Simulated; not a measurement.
# Mg11S12, PBE: a self-consistent calculation at fixed positions

Program: an electronic-structure code (development build), plane waves with its own PAW datasets. The cell is a crystal's, with a point defect. It was generated, and needn't be a real material.

## Input

Lengths are in Å, energies in eV and positions fractional. Keys for the starting density, mixing and convergence are left out.

```yaml
crystal:
  lattice:
    - [0.0, 5.24759809, 5.24759809]
    - [5.24759809, 0.0, 5.24759809]
    - [7.87139714, 7.87139714, 0.0]
  atoms:
    - { symbol: Mg, position: [0.0, 0.0, 0.333333333] }
    - { symbol: Mg, position: [0.0, 0.0, 0.666666667] }
    - { symbol: Mg, position: [0.0, 0.5, 0.0] }
    - { symbol: Mg, position: [0.0, 0.5, 0.333333333] }
    - { symbol: Mg, position: [0.0, 0.5, 0.666666667] }
    - { symbol: Mg, position: [0.5, 0.0, 0.0] }
    - { symbol: Mg, position: [0.5, 0.0, 0.333333333] }
    - { symbol: Mg, position: [0.5, 0.0, 0.666666667] }
    - { symbol: Mg, position: [0.5, 0.5, 0.0] }
    - { symbol: Mg, position: [0.5, 0.5, 0.333333333] }
    - { symbol: Mg, position: [0.5, 0.5, 0.666666667] }
    - { symbol: S, position: [0.25, 0.25, 0.166666667] }
    - { symbol: S, position: [0.25, 0.25, 0.5] }
    - { symbol: S, position: [0.250569021, 0.250569021, 0.832953986], spin: 0.1667 }
    - { symbol: S, position: [0.250569021, 0.749430979, 0.167046014], spin: 0.1667 }
    - { symbol: S, position: [0.25, 0.75, 0.5] }
    - { symbol: S, position: [0.250569021, 0.749430979, 0.832953986], spin: 0.1667 }
    - { symbol: S, position: [0.749430979, 0.250569021, 0.167046014], spin: 0.1667 }
    - { symbol: S, position: [0.75, 0.25, 0.5] }
    - { symbol: S, position: [0.749430979, 0.250569021, 0.832953986], spin: 0.1667 }
    - { symbol: S, position: [0.749430979, 0.749430979, 0.167046014], spin: 0.1667 }
    - { symbol: S, position: [0.75, 0.75, 0.5] }
    - { symbol: S, position: [0.75, 0.75, 0.833333333] }
kpoints:
  mp_grid: { grid: [3, 3, 2], shift: [0.5, 0.5, 0.0] }
magnetization:
  spin_polarized: true
scf:
  occupations: { method: fermi_dirac, width: 0.0265 }
hamiltonian:
  pseudopotentials: { kind: paw }
  xc: pbe
basis:
  ecutwfc: 420
total_charge: -1
```

## Result

- Free energy: -32010.1841 eV per cell, -1391.7471 eV per atom (its zero depends on the PAW datasets)
- Energy extrapolated to zero smearing: -32010.1721 eV per cell
- Valence electrons: 183
- k-points at the start of the run: 8
- Spin: collinear, with every site's spin moment under 0.01 μB

Electrons near each atom are the smooth valence density's integral over a sphere (radii in Å: Mg 1.40, S 1.32). The spheres may overlap, only waves up to 11 Å⁻¹ are summed, and the values aren't ionic charges.

| Atom | Electrons |
|---|---|
| Mg 1 | 8.98 |
| Mg 2 | 8.98 |
| Mg 3 | 8.97 |
| Mg 4 | 8.97 |
| Mg 5 | 8.97 |
| Mg 6 | 8.97 |
| Mg 7 | 8.97 |
| Mg 8 | 8.97 |
| Mg 9 | 8.96 |
| Mg 10 | 9.02 |
| Mg 11 | 9.02 |
| S 12 | 5.46 |
| S 13 | 5.47 |
| S 14 | 5.39 |
| S 15 | 5.38 |
| S 16 | 5.47 |
| S 17 | 5.38 |
| S 18 | 5.38 |
| S 19 | 5.47 |
| S 20 | 5.38 |
| S 21 | 5.39 |
| S 22 | 5.47 |
| S 23 | 5.46 |

Long-wave Fourier components of the smooth valence density, as its integral over the cell times exp(-iG·r), in electrons:

| h k l | d, Å | Re | Im |
|---|---|---|---|
| 0 0 1 | 9.089 | -9.37 | 0.00 |
| 1 1 1 | 6.427 | -8.99 | 0.00 |
| 0 1 1 | 6.059 | -8.74 | 0.00 |
| 1 0 1 | 6.059 | -8.74 | 0.00 |
| 0 1 0 | 6.059 | -8.94 | 0.00 |
| 1 0 0 | 6.059 | -8.94 | 0.00 |
| 1 1 2 | 5.248 | -8.65 | 0.00 |
| 1 1 0 | 5.248 | -8.37 | 0.00 |
| 0 0 2 | 4.545 | -8.47 | 0.00 |
| 0 1 2 | 4.409 | -7.90 | 0.00 |
| 1 0 2 | 4.409 | -7.90 | 0.00 |
| 1 0 -1 | 4.409 | -8.20 | 0.00 |
| 0 1 -1 | 4.409 | -8.20 | 0.00 |
| 1 1 3 | 3.711 | -7.53 | 0.00 |

This state isn't known to be the ground state.
